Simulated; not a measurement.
# Pb2Pd2O4, a composed functional: a self-consistent calculation at fixed positions

Program: an electronic-structure code (development build), plane waves with its own PAW datasets. The cell is disordered. It was generated, and needn't be a real material.

## Input

Lengths are in Å, energies in eV and positions fractional. Keys for the starting density, mixing and convergence are left out.

```yaml
crystal:
  lattice:
    - [6.015412, 0.186821, 0.18028]
    - [0.132976, 4.79297, -0.587429]
    - [0.209437, 0.235742, 4.558905]
  atoms:
    - { symbol: Pb, position: [0.779197, 0.324054, 0.643365] }
    - { symbol: Pb, position: [0.897162, 0.789529, 0.251699] }
    - { symbol: Pd, position: [0.27835, 0.056366, 0.522471] }
    - { symbol: Pd, position: [0.323758, 0.553151, 0.922259] }
    - { symbol: O, position: [0.618027, 0.305993, 0.159219] }
    - { symbol: O, position: [0.051294, 0.189781, 0.000961] }
    - { symbol: O, position: [0.734013, 0.835741, 0.772301] }
    - { symbol: O, position: [0.423726, 0.034433, 0.005944] }
kpoints:
  mp_grid: { grid: [3, 4, 4], shift: [0.0, 0.5, 0.0] }
magnetization:
  spin_polarized: false
scf:
  occupations: { method: fermi_dirac }
  lower_state_search: "off"
hamiltonian:
  pseudopotentials: { kind: paw }
  xc: { exchange: { b88: 0.11, rpw86: 0.89 }, correlation: lda }
basis:
  ecutwfc: 420
```

## Result

- Free energy: -40611.1647 eV per cell, -5076.3956 eV per atom (its zero depends on the PAW datasets)
- Energy extrapolated to zero smearing: -40611.0302 eV per cell
- Valence electrons: 88
- k-points at the start of the run: 24
- Spin: not polarised

Electrons near each atom are the smooth valence density's integral over a sphere (radii in Å: Pb 1.40, Pd 1.40, O 0.95). The spheres may overlap, only waves up to 11 Å⁻¹ are summed, and the values aren't ionic charges.

| Atom | Electrons |
|---|---|
| Pb 1 | 11.92 |
| Pb 2 | 11.90 |
| Pd 3 | 16.94 |
| Pd 4 | 16.94 |
| O 5 | 5.45 |
| O 6 | 5.45 |
| O 7 | 5.52 |
| O 8 | 5.33 |

Long-wave Fourier components of the smooth valence density, as the integral over the cell of the density times exp(-iG·r), in electrons:

| h k l | d, Å | Re | Im |
|---|---|---|---|
| 1 0 0 | 5.992 | -2.93 | -6.63 |
| 0 1 0 | 4.810 | 5.87 | -6.03 |
| 0 0 1 | 4.544 | 6.14 | 7.36 |
| 1 1 0 | 3.867 | 2.08 | -1.23 |
| 1 0 1 | 3.771 | -1.92 | -10.8 |
| 1 -1 0 | 3.645 | 4.07 | -8.75 |
| 1 0 -1 | 3.487 | -9.01 | 1.85 |
| 0 1 -1 | 3.431 | -19.1 | 10.6 |
| 0 1 1 | 3.188 | -9.52 | 0.08 |
| 1 -1 1 | 3.002 | -10.3 | 16.5 |
| 2 0 0 | 2.996 | -20.8 | 18.8 |
| 1 1 -1 | 2.954 | -0.49 | 12.2 |
| 1 1 1 | 2.935 | 14.6 | 18.6 |
| 1 -1 -1 | 2.708 | 14.4 | 24.4 |

This state isn't known to be the ground state.
